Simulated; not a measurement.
# DyNi2Si2, PBE +U: a self-consistent calculation at fixed positions

Program: an electronic-structure code (development build), plane waves with its own PAW datasets. The cell is a known structure type with other elements put in, then strained and with its atoms displaced. It was generated, and needn't be a real material.

## Input

Lengths are in Å, energies in eV and positions fractional. Keys for the starting density, mixing and convergence are left out.

```yaml
crystal:
  lattice:
    - [0.01204, 3.965376, -0.055452]
    - [3.955242, 0.01204, 0.024551]
    - [1.954003, 2.055652, -4.821502]
  atoms:
    - { symbol: Dy, position: [0.915155, 0.069541, 0.994561], spin: 5.0 }
    - { symbol: Ni, position: [0.769162, 0.237144, 0.485675], spin: 2.0 }
    - { symbol: Ni, position: [0.254874, 0.723831, 0.509008], spin: 2.0 }
    - { symbol: Si, position: [0.328694, 0.435434, 0.311734] }
    - { symbol: Si, position: [0.598574, 0.657587, 0.722096] }
kpoints:
  mp_grid: { grid: [5, 5, 4], shift: [0.0, 0.0, 0.5] }
magnetization:
  spin_polarized: true
scf:
  occupations: { method: fermi_dirac, width: 0.1339 }
hamiltonian:
  pseudopotentials: { kind: paw }
  xc: pbe
  hubbard:
    projectors: all-electron-ortho-atomic
    sites:
      - { species: Dy, l: f, u: 3.16, j: 0.7 }
      - { species: Ni, l: d, u: 4.62, j: 0.46 }
basis:
  ecutwfc: 420
```

## Result

- Free energy: -23554.1160 eV per cell, -4710.8232 eV per atom (its zero depends on the PAW datasets)
- Energy extrapolated to zero smearing: -23554.0023 eV per cell
- Valence electrons: 64
- k-points at the start of the run: 50
- Spin: collinear
- Total spin moment of the cell: about 4.7 μB

Electrons near each atom are the smooth valence density's integral over a sphere (radii in Å: Dy 1.40, Ni 1.38, Si 1.40). The spheres may overlap, only waves up to 11 Å⁻¹ are summed, and the values aren't ionic charges. The spin moments are the program's own, from other spheres that don't overlap.

| Atom | Electrons | Spin moment, μB |
|---|---|---|
| Dy 1 | 17.85 | 4.61 |
| Ni 2 | 18.27 | 0.01 |
| Ni 3 | 18.54 | 0.01 |
| Si 4 | 4.82 | 0.00 |
| Si 5 | 3.86 | 0.00 |

Long-wave Fourier components of the smooth valence density, as its integral over the cell times exp(-iG·r), in electrons:

| h k l | d, Å | Re | Im |
|---|---|---|---|
| 0 0 1 | 4.804 | -17.2 | 0.16 |
| 1 0 1 | 3.701 | 11.1 | 7.49 |
| 0 1 0 | 3.674 | 9.18 | -5.47 |
| 0 1 1 | 3.641 | 11.0 | -5.21 |
| 1 0 0 | 3.629 | 11.4 | 6.65 |
| 1 1 1 | 2.809 | -13.0 | -0.46 |
| 1 -1 0 | 2.791 | -17.7 | 16.0 |
| 1 0 2 | 2.526 | 7.64 | 6.35 |
| 0 1 -1 | 2.504 | 13.4 | -4.85 |
| 0 1 2 | 2.474 | 13.4 | -4.02 |
| 1 0 -1 | 2.458 | 7.40 | 5.75 |
| 1 -1 1 | 2.444 | 29.6 | 4.40 |
| 1 1 2 | 2.436 | 34.2 | 3.90 |
| 1 1 0 | 2.413 | 34.6 | 2.16 |

This state isn't known to be the ground state. An open f shell has many self-consistent states, and a run often ends in a higher one.
